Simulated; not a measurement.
# S4Li2Nb2Au, r2SCAN: a self-consistent calculation at fixed positions

Program: an electronic-structure code (development build), plane waves with its own PAW datasets. The cell is a crystal's, with a point defect. It was generated, and needn't be a real material.

## Input

Lengths are in Å, energies in eV and positions fractional. Keys for the starting density, mixing and convergence are left out.

```yaml
crystal:
  lattice:
    - [1.84982, 3.014584, -0.040222]
    - [-1.741498, 2.952045, 0.038291]
    - [-0.304057, -0.004319, 14.164429]
  atoms:
    - { symbol: S, position: [0.345739, 0.306037, 0.128145] }
    - { symbol: S, position: [0.68495, 0.696689, 0.621384] }
    - { symbol: S, position: [0.361356, 0.319526, 0.372122] }
    - { symbol: S, position: [0.620878, 0.665314, 0.873922] }
    - { symbol: Li, position: [0.042843, 0.957062, 0.007229] }
    - { symbol: Li, position: [0.961412, 0.018808, 0.499354] }
    - { symbol: Nb, position: [0.959992, 0.014687, 0.239232] }
    - { symbol: Nb, position: [0.035453, 0.012145, 0.752038] }
    - { symbol: Au, position: [0.648973, 0.703596, 0.402932] }
kpoints:
  mp_grid: { grid: [6, 6, 2], shift: [0.5, 0.0, 0.0] }
magnetization:
  spin_polarized: false
scf:
  occupations: { method: gaussian, width: 0.0436 }
  lower_state_search: "off"
hamiltonian:
  pseudopotentials: { kind: paw }
  xc: r2scan
total_charge: -1
basis:
  ecutwfc: 500
```

## Result

- Free energy: -26314.8861 eV per cell, -2923.8762 eV per atom (its zero depends on the PAW datasets)
- Energy extrapolated to zero smearing: -26314.8840 eV per cell
- Valence electrons: 76
- k-points at the start of the run: 36
- Spin: not polarised

Electrons near each atom are the smooth valence density's integral over a sphere (radii in Å: S 1.32, Li 1.40, Nb 1.40, Au 1.40). The spheres may overlap, only waves up to 11 Å⁻¹ are summed, and the values aren't ionic charges.

| Atom | Electrons |
|---|---|
| S 1 | 5.54 |
| S 2 | 5.39 |
| S 3 | 7.14 |
| S 4 | 5.44 |
| Li 5 | 2.61 |
| Li 6 | 3.34 |
| Nb 7 | 11.38 |
| Nb 8 | 11.11 |
| Au 9 | 19.24 |

Long-wave Fourier components of the smooth valence density, as its integral over the cell times exp(-iG·r), in electrons:

| h k l | d, Å | Re | Im |
|---|---|---|---|
| 0 0 1 | 14.154 | -14.3 | -10.9 |
| 0 0 2 | 7.077 | -11.7 | 14.6 |
| 0 0 3 | 4.718 | 1.06 | -14.8 |
| 0 0 4 | 3.539 | -3.90 | 9.66 |
| 1 0 0 | 3.123 | 3.49 | 9.99 |
| 1 0 -1 | 3.074 | 3.27 | -13.6 |
| 0 1 0 | 3.027 | 9.43 | 10.4 |
| 1 0 1 | 3.026 | 8.35 | -5.19 |
| 0 1 1 | 2.982 | 2.57 | -7.15 |
| 1 1 0 | 2.982 | 4.45 | -9.74 |
| 0 1 -1 | 2.938 | 3.33 | -10.3 |
| 1 1 1 | 2.918 | 10.5 | 10.3 |
| 1 1 -1 | 2.918 | 3.11 | 2.95 |
| 1 0 -2 | 2.898 | -3.34 | 11.3 |

This state isn't known to be the ground state.
